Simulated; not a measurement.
# PbP, PBE: a self-consistent calculation at fixed positions

Program: an electronic-structure code (development build), plane waves with its own PAW datasets. The cell is a known structure type with other elements put in, then strained and with its atoms displaced. It was generated, and needn't be a real material.

## Input

Lengths are in Å, energies in eV and positions fractional. Keys for the starting density, mixing and convergence are left out.

```yaml
crystal:
  lattice:
    - [-0.007185, 2.94204, 2.922901]
    - [2.962091, -0.009775, 2.925491]
    - [2.968614, 2.951152, -0.016297]
  atoms:
    - { symbol: Pb, position: [0.467391, 0.494419, 0.540283] }
    - { symbol: P, position: [0.999158, 0.028076, 0.959756] }
kpoints:
  mp_grid: { grid: [5, 5, 5], shift: [0.0, 0.0, 0.0] }
magnetization:
  spin_polarized: false
scf:
  occupations: { method: fermi_dirac }
  lower_state_search: "off"
hamiltonian:
  pseudopotentials: { kind: paw }
  xc: pbe
basis:
  ecutwfc: 420
```

## Result

- Free energy: -12661.6589 eV per cell, -6330.8295 eV per atom (its zero depends on the PAW datasets)
- Energy extrapolated to zero smearing: -12661.6360 eV per cell
- Valence electrons: 19
- k-points at the start of the run: 63
- Spin: not polarised

Electrons near each atom are the smooth valence density's integral over a sphere (radii in Å: Pb 1.40, P 1.39). The spheres may overlap, only waves up to 11 Å⁻¹ are summed, and the values aren't ionic charges.

| Atom | Electrons |
|---|---|
| Pb 1 | 11.94 |
| P 2 | 4.27 |

Long-wave Fourier components of the smooth valence density, as its integral over the cell times exp(-iG·r), in electrons:

| h k l | d, Å | Re | Im |
|---|---|---|---|
| 0 0 1 | 3.420 | -5.97 | 2.67 |
| 0 1 0 | 3.410 | -6.17 | -0.69 |
| 1 0 0 | 3.405 | -5.96 | -1.69 |
| 1 1 1 | 3.394 | -6.13 | 0.29 |
| 0 1 1 | 2.969 | 8.90 | -1.45 |
| 1 0 1 | 2.951 | 8.95 | 0.09 |
| 1 1 0 | 2.932 | 8.70 | 1.42 |
| 1 -1 0 | 2.093 | 4.96 | 0.85 |
| 1 1 2 | 2.093 | 4.85 | -1.08 |
| 1 0 -1 | 2.091 | 4.54 | 1.94 |
| 0 1 -1 | 2.087 | 4.77 | 1.14 |
| 1 2 1 | 2.081 | 4.96 | 0.06 |
| 2 1 1 | 2.074 | 4.83 | 0.90 |
| 0 1 2 | 1.791 | -3.06 | 1.61 |

This state isn't known to be the ground state.
